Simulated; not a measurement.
# HgSnCu2S3Se, r2SCAN +U with spin-orbit coupling: a self-consistent calculation at fixed positions

Program: an electronic-structure code (development build), plane waves with its own PAW datasets. The cell is a crystal's, with a point defect. It was generated, and needn't be a real material.

## Input

Lengths are in Å, energies in eV and positions fractional. Keys for the starting density, mixing and convergence are left out.

```yaml
crystal:
  lattice:
    - [0.00051, 5.575395, -0.002838]
    - [5.579082, 0.00051, -0.002302]
    - [2.792036, 2.790714, -5.428405]
  atoms:
    - { symbol: Hg, position: [0.973601, 0.000476, 0.016458] }
    - { symbol: Sn, position: [0.530973, 0.499158, 0.004279] }
    - { symbol: Cu, position: [0.251538, 0.746791, 0.495976], spin: 1, spin_axis: [0.41598, 0.41578, -0.80876] }
    - { symbol: Cu, position: [0.739075, 0.253334, 0.474656], spin: 1, spin_axis: [0.41598, 0.41578, -0.80876] }
    - { symbol: S, position: [0.615277, 0.596283, 0.280241] }
    - { symbol: S, position: [0.419129, 0.89622, 0.70855] }
    - { symbol: S, position: [0.112487, 0.090342, 0.271536] }
    - { symbol: Se, position: [0.878707, 0.385857, 0.723965] }
kpoints:
  mp_grid: { grid: [4, 4, 4], shift: [0.0, 0.5, 0.0] }
magnetization:
  noncollinear: true
  spin_orbit: true
scf:
  occupations: { method: fermi_dirac }
hamiltonian:
  pseudopotentials: { kind: paw_fr }
  xc: r2scan
  hubbard:
    projectors: all-electron-ortho-atomic
    sites: [{ species: Cu, l: d, u_eff: 5.33 }]
basis:
  ecutwfc: 500
```

## Result

- Free energy: -41282.9830 eV per cell, -5160.3729 eV per atom (its zero depends on the PAW datasets)
- Energy extrapolated to zero smearing: -41282.9826 eV per cell
- Valence electrons: 106
- k-points at the start of the run: 64
- Spin: spinor wavefunctions, with every site's spin moment under 0.01 μB

Electrons near each atom are the smooth valence density's integral over a sphere (radii in Å: Hg 1.40, Sn 1.40, Cu 1.40, S 1.32, Se 1.40). The spheres may overlap, only waves up to 11 Å⁻¹ are summed, and the values aren't ionic charges.

| Atom | Electrons |
|---|---|
| Hg 1 | 18.76 |
| Sn 2 | 12.30 |
| Cu 3 | 18.75 |
| Cu 4 | 18.99 |
| S 5 | 5.61 |
| S 6 | 5.40 |
| S 7 | 5.44 |
| Se 8 | 15.32 |

Eigenvalues of the Hubbard occupation matrices (spin and orbital together):

- Cu 3 3d: 0.98 0.98 0.99 0.99 0.99 0.99 0.99 0.99 0.99 0.99
- Cu 4 3d: 0.97 0.97 0.98 0.98 0.99 0.99 0.99 0.99 0.99 0.99

Long-wave Fourier components of the smooth valence density, as its integral over the cell times exp(-iG·r), in electrons:

| h k l | d, Å | Re | Im |
|---|---|---|---|
| 0 0 1 | 5.426 | -11.2 | 3.94 |
| 0 1 1 | 4.963 | 11.2 | -7.94 |
| 1 0 1 | 4.961 | 1.76 | 8.60 |
| 0 1 0 | 4.960 | -1.77 | -6.24 |
| 1 0 0 | 4.957 | 10.2 | 12.1 |
| 1 1 1 | 3.944 | 1.27 | -5.57 |
| 1 -1 0 | 3.943 | -16.9 | -1.38 |
| 1 1 2 | 3.192 | 47.7 | 23.4 |
| 1 -1 1 | 3.190 | 51.9 | -16.9 |
| 1 -1 -1 | 3.190 | 53.2 | 19.9 |
| 1 1 0 | 3.188 | 50.6 | -18.1 |
| 0 1 2 | 3.036 | 11.7 | 5.17 |
| 1 0 2 | 3.036 | -4.19 | -7.19 |
| 0 1 -1 | 3.034 | 2.26 | 7.57 |

This state isn't known to be the ground state.
